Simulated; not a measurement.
# Lu2V2O8, PBE: a self-consistent calculation at fixed positions

Program: an electronic-structure code (development build), plane waves with its own PAW datasets. The cell matches entry 9013519 of the Crystallography Open Database, at 1.024 times its volume per atom.

## Input

Lengths are in Å, energies in eV and positions fractional. Keys for the starting density, mixing and convergence are left out.

```yaml
crystal:
  lattice:
    - [-3.540027, 3.540027, 3.142541]
    - [3.540027, -3.540027, 3.142541]
    - [3.540027, 3.540027, -3.142541]
  atoms:
    - { symbol: Lu, position: [0.875, 0.125, 0.75] }
    - { symbol: Lu, position: [0.125, 0.875, 0.25] }
    - { symbol: V, position: [0.625, 0.375, 0.25] }
    - { symbol: V, position: [0.375, 0.625, 0.75] }
    - { symbol: O, position: [0.6392, 0.2032, 0.436] }
    - { symbol: O, position: [0.2032, 0.2672, 0.564] }
    - { symbol: O, position: [0.2672, 0.2032, 0.064] }
    - { symbol: O, position: [0.2032, 0.6392, 0.936] }
    - { symbol: O, position: [0.3608, 0.7968, 0.564] }
    - { symbol: O, position: [0.7968, 0.3608, 0.064] }
    - { symbol: O, position: [0.7328, 0.7968, 0.936] }
    - { symbol: O, position: [0.7968, 0.7328, 0.436] }
kpoints:
  mp_grid: { grid: [4, 4, 4], shift: [0.5, 0.5, 0.5] }
magnetization:
  spin_polarized: false
scf:
  occupations: { method: fermi_dirac }
  lower_state_search: "off"
hamiltonian:
  pseudopotentials: { kind: paw }
  xc: pbe
basis:
  ecutwfc: 420
```

## Result

- Free energy: -39845.1968 eV per cell, -3320.4331 eV per atom (its zero depends on the PAW datasets)
- Energy extrapolated to zero smearing: -39845.1968 eV per cell
- Valence electrons: 124
- k-points at the start of the run: 11
- Spin: not polarised

Electrons near each atom are the smooth valence density's integral over a sphere (radii in Å: Lu 1.40, V 1.40, O 0.95). The spheres may overlap, only waves up to 11 Å⁻¹ are summed, and the values aren't ionic charges.

| Atom | Electrons |
|---|---|
| Lu 1 | 22.88 |
| Lu 2 | 22.88 |
| V 3 | 14.97 |
| V 4 | 14.97 |
| O 5 | 5.75 |
| O 6 | 5.75 |
| O 7 | 5.75 |
| O 8 | 5.75 |
| O 9 | 5.75 |
| O 10 | 5.75 |
| O 11 | 5.75 |
| O 12 | 5.75 |

Long-wave Fourier components of the smooth valence density, as its integral over the cell times exp(-iG·r), in electrons:

| h k l | d, Å | Re | Im |
|---|---|---|---|
| 0 1 0 | 4.700 | 12.9 | 0.00 |
| 0 1 -1 | 4.700 | -12.9 | 0.00 |
| 1 0 0 | 4.700 | 12.9 | 0.00 |
| 1 0 -1 | 4.700 | 12.9 | 0.00 |
| 1 -1 1 | 3.540 | -61.4 | 0.00 |
| 1 -1 -1 | 3.540 | 61.4 | 0.00 |
| 0 1 1 | 2.828 | 2.44 | 0.00 |
| 0 1 -2 | 2.828 | -2.44 | 0.00 |
| 1 0 1 | 2.828 | -2.44 | 0.00 |
| 1 0 -2 | 2.828 | -2.44 | 0.00 |
| 1 -2 0 | 2.828 | -2.44 | 0.00 |
| 1 -2 1 | 2.828 | -2.44 | 0.00 |
| 2 -1 0 | 2.828 | -2.44 | 0.00 |
| 2 -1 -1 | 2.828 | 2.44 | 0.00 |

This state isn't known to be the ground state.
